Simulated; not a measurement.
# Zr2As6La2, PBEsol: a self-consistent calculation at fixed positions

Program: an electronic-structure code (development build), plane waves with its own PAW datasets. The cell is a known structure type with other elements put in, at an estimated volume. It was generated, and needn't be a real material.

## Input

Lengths are in Å, energies in eV and positions fractional. Keys for the starting density, mixing and convergence are left out.

```yaml
crystal:
  lattice:
    - [3.280327, 1.893895, 5.280655]
    - [-3.280327, 1.893895, 5.280655]
    - [0.0, -3.787802, 5.280655]
  atoms:
    - { symbol: Zr, position: [0.0, 0.0, 0.0] }
    - { symbol: Zr, position: [0.5, 0.5, 0.5] }
    - { symbol: As, position: [0.7435, 0.7565, 0.25] }
    - { symbol: As, position: [0.25, 0.7435, 0.7565] }
    - { symbol: As, position: [0.7565, 0.25, 0.7435] }
    - { symbol: As, position: [0.2565, 0.2435, 0.75] }
    - { symbol: As, position: [0.75, 0.2565, 0.2435] }
    - { symbol: As, position: [0.2435, 0.75, 0.2565] }
    - { symbol: La, position: [0.25, 0.25, 0.25] }
    - { symbol: La, position: [0.75, 0.75, 0.75] }
kpoints:
  mp_grid: { grid: [4, 4, 4], shift: [0.0, 0.0, 0.0] }
magnetization:
  spin_polarized: false
scf:
  occupations: { method: gaussian, width: 0.2797 }
  lower_state_search: "off"
hamiltonian:
  pseudopotentials: { kind: paw }
  xc: pbesol
basis:
  ecutwfc: 420
```

## Result

- Free energy: -49458.5619 eV per cell, -4945.8562 eV per atom (its zero depends on the PAW datasets)
- Energy extrapolated to zero smearing: -49458.4636 eV per cell
- Valence electrons: 136
- k-points at the start of the run: 13
- Spin: not polarised

Electrons near each atom are the smooth valence density's integral over a sphere (radii in Å: Zr 1.40, As 1.40, La 1.40). The spheres may overlap, only waves up to 11 Å⁻¹ are summed, and the values aren't ionic charges.

| Atom | Electrons |
|---|---|
| Zr 1 | 11.41 |
| Zr 2 | 11.41 |
| As 3 | 14.52 |
| As 4 | 14.52 |
| As 5 | 14.52 |
| As 6 | 14.52 |
| As 7 | 14.52 |
| As 8 | 14.52 |
| La 9 | 8.18 |
| La 10 | 8.18 |

Long-wave Fourier components of the smooth valence density, as its integral over the cell times exp(-iG·r), in electrons:

| h k l | d, Å | Re | Im |
|---|---|---|---|
| 1 1 0 | 4.617 | 28.8 | 0.00 |
| 1 0 1 | 4.617 | 28.8 | 0.00 |
| 0 1 1 | 4.617 | 28.8 | 0.00 |
| 0 1 -1 | 3.280 | 1.21 | 0.00 |
| 1 0 -1 | 3.280 | 1.21 | 0.00 |
| 1 -1 0 | 3.280 | 1.21 | 0.00 |
| 2 1 1 | 3.249 | 1.10 | 0.00 |
| 1 1 2 | 3.249 | 1.10 | 0.00 |
| 1 2 1 | 3.249 | 1.10 | 0.00 |
| 1 2 0 | 2.787 | -3.14 | 0.00 |
| 2 1 0 | 2.787 | 3.14 | 0.00 |
| 0 2 1 | 2.787 | 3.14 | 0.00 |
| 1 0 2 | 2.787 | 3.14 | 0.00 |
| 2 0 1 | 2.787 | -3.14 | 0.00 |

This state isn't known to be the ground state.
